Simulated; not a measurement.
# Cu2F8Sr4O, r2SCAN: a self-consistent calculation at fixed positions

Program: an electronic-structure code (development build), plane waves with its own PAW datasets. The cell is a crystal's, with a point defect. It was generated, and needn't be a real material.

## Input

Lengths are in Å, energies in eV and positions fractional. Keys for the starting density, mixing and convergence are left out.

```yaml
crystal:
  lattice:
    - [3.632153, -0.003723, 0.005799]
    - [-0.010677, 10.386199, -0.001929]
    - [-0.261109, -0.000876, 6.186705]
  atoms:
    - { symbol: Cu, position: [0.004918, 0.999154, 0.006369] }
    - { symbol: Cu, position: [0.070949, 0.499595, 0.489572] }
    - { symbol: F, position: [0.570408, 0.4641, 0.293148] }
    - { symbol: F, position: [0.44593, 0.956955, 0.221684] }
    - { symbol: F, position: [0.407269, 0.549227, 0.717688] }
    - { symbol: F, position: [0.623743, 0.055676, 0.774447] }
    - { symbol: Sr, position: [0.479132, 0.17455, 0.43663] }
    - { symbol: Sr, position: [0.474895, 0.691328, 0.064037] }
    - { symbol: Sr, position: [0.485681, 0.820917, 0.584128] }
    - { symbol: Sr, position: [0.472046, 0.3017, 0.931468] }
    - { symbol: F, position: [0.026968, 0.194397, 0.12648] }
    - { symbol: F, position: [0.013891, 0.692587, 0.353299] }
    - { symbol: F, position: [0.011102, 0.804798, 0.875906] }
    - { symbol: F, position: [0.030487, 0.32433, 0.644807] }
    - { symbol: O, position: [0.040566, 0.037939, 0.634204] }
kpoints:
  mp_grid: { grid: [5, 2, 3], shift: [0.0, 0.0, 0.0] }
magnetization:
  spin_polarized: false
scf:
  occupations: { method: fermi_dirac }
  lower_state_search: "off"
hamiltonian:
  pseudopotentials: { kind: paw }
  xc: r2scan
basis:
  ecutwfc: 500
```

## Result

- Free energy: -34542.0879 eV per cell, -2302.8059 eV per atom (its zero depends on the PAW datasets)
- Energy extrapolated to zero smearing: -34542.0324 eV per cell
- Valence electrons: 140
- k-points at the start of the run: 16
- Spin: not polarised

Electrons near each atom are the smooth valence density's integral over a sphere (radii in Å: Cu 1.40, F 0.96, Sr 1.40, O 0.95). The spheres may overlap, only waves up to 11 Å⁻¹ are summed, and the values aren't ionic charges.

| Atom | Electrons |
|---|---|
| Cu 1 | 18.41 |
| Cu 2 | 18.61 |
| F 3 | 6.69 |
| F 4 | 6.71 |
| F 5 | 6.72 |
| F 6 | 6.74 |
| Sr 7 | 8.07 |
| Sr 8 | 8.04 |
| Sr 9 | 7.98 |
| Sr 10 | 8.03 |
| F 11 | 6.76 |
| F 12 | 6.74 |
| F 13 | 6.76 |
| F 14 | 6.75 |
| O 15 | 5.56 |

Long-wave Fourier components of the smooth valence density, as its integral over the cell times exp(-iG·r), in electrons:

| h k l | d, Å | Re | Im |
|---|---|---|---|
| 0 1 0 | 10.386 | 6.75 | -1.09 |
| 0 0 1 | 6.187 | -3.32 | 3.59 |
| 0 1 -1 | 5.316 | 29.7 | -3.01 |
| 0 1 1 | 5.315 | 33.8 | 5.55 |
| 0 2 0 | 5.193 | 22.9 | -4.04 |
| 0 2 -1 | 3.978 | -2.54 | 0.38 |
| 0 2 1 | 3.977 | -12.7 | 1.96 |
| 1 0 0 | 3.629 | 16.1 | -13.4 |
| 0 3 0 | 3.462 | 2.12 | -4.54 |
| 1 -1 0 | 3.428 | 3.12 | 8.77 |
| 1 1 0 | 3.424 | 6.69 | 6.70 |
| 1 0 -1 | 3.187 | -0.19 | 3.88 |
| 0 0 2 | 3.094 | 17.7 | -4.02 |
| 1 0 1 | 3.076 | 0.30 | 9.10 |

This state isn't known to be the ground state.
